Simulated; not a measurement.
# Cs4Pd2C4, PBE: a self-consistent calculation at fixed positions

Program: an electronic-structure code (development build), plane waves with its own PAW datasets. The cell is strained, with displaced atoms. It was generated, and needn't be a real material.

## Input

Lengths are in Å, energies in eV and positions fractional. Keys for the starting density, mixing and convergence are left out.

```yaml
crystal:
  lattice:
    - [2.944107, 4.98432, 0.052421]
    - [-2.841698, 4.982216, 5.416886]
    - [2.800869, -4.844601, 5.268703]
  atoms:
    - { symbol: Cs, position: [0.340586, 0.801885, 0.468035] }
    - { symbol: Cs, position: [0.328868, 0.29117, 0.96823] }
    - { symbol: Cs, position: [0.684631, 0.676351, 0.026596] }
    - { symbol: Cs, position: [0.650278, 0.204122, 0.532522] }
    - { symbol: Pd, position: [0.014156, 0.004714, 0.005549] }
    - { symbol: Pd, position: [0.999801, 0.512214, 0.497012] }
    - { symbol: C, position: [0.998743, 0.18458, 0.187937] }
    - { symbol: C, position: [0.996024, 0.69427, 0.68416] }
    - { symbol: C, position: [0.976371, 0.32271, 0.286945] }
    - { symbol: C, position: [0.028511, 0.795696, 0.8073] }
kpoints:
  mp_grid: { grid: [4, 3, 3], shift: [0.0, 0.0, 0.5] }
magnetization:
  spin_polarized: false
scf:
  occupations: { method: fermi_dirac }
  lower_state_search: "off"
hamiltonian:
  pseudopotentials: { kind: paw }
  xc: pbe
basis:
  ecutwfc: 420
```

## Result

- Free energy: -37631.8329 eV per cell, -3763.1833 eV per atom (its zero depends on the PAW datasets)
- Energy extrapolated to zero smearing: -37631.8328 eV per cell
- Valence electrons: 88
- k-points at the start of the run: 19
- Spin: not polarised

Electrons near each atom are the smooth valence density's integral over a sphere (radii in Å: Cs 1.40, Pd 1.40, C 1.06). The spheres may overlap, only waves up to 11 Å⁻¹ are summed, and the values aren't ionic charges.

| Atom | Electrons |
|---|---|
| Cs 1 | 6.69 |
| Cs 2 | 6.69 |
| Cs 3 | 6.70 |
| Cs 4 | 6.69 |
| Pd 5 | 17.48 |
| Pd 6 | 17.47 |
| C 7 | 4.25 |
| C 8 | 4.42 |
| C 9 | 4.15 |
| C 10 | 4.31 |

Long-wave Fourier components of the smooth valence density, as its integral over the cell times exp(-iG·r), in electrons:

| h k l | d, Å | Re | Im |
|---|---|---|---|
| 0 1 0 | 7.316 | -1.06 | 0.53 |
| 0 0 1 | 7.173 | 0.43 | -0.82 |
| 0 1 1 | 5.341 | 17.5 | -2.74 |
| 1 1 0 | 5.128 | -0.23 | -1.23 |
| 1 0 -1 | 5.049 | 0.73 | -0.08 |
| 1 0 0 | 5.035 | 32.7 | -1.31 |
| 1 1 -1 | 4.947 | 32.7 | -3.71 |
| 0 1 -1 | 4.927 | 32.5 | -2.44 |
| 1 2 0 | 3.677 | 34.0 | -2.91 |
| 1 1 1 | 3.675 | 5.00 | -3.88 |
| 0 2 0 | 3.658 | 5.24 | -3.95 |
| 1 -1 -1 | 3.653 | 33.5 | 0.07 |
| 0 0 2 | 3.587 | 33.1 | -1.10 |
| 1 0 -2 | 3.583 | 4.91 | 0.41 |

This state isn't known to be the ground state.
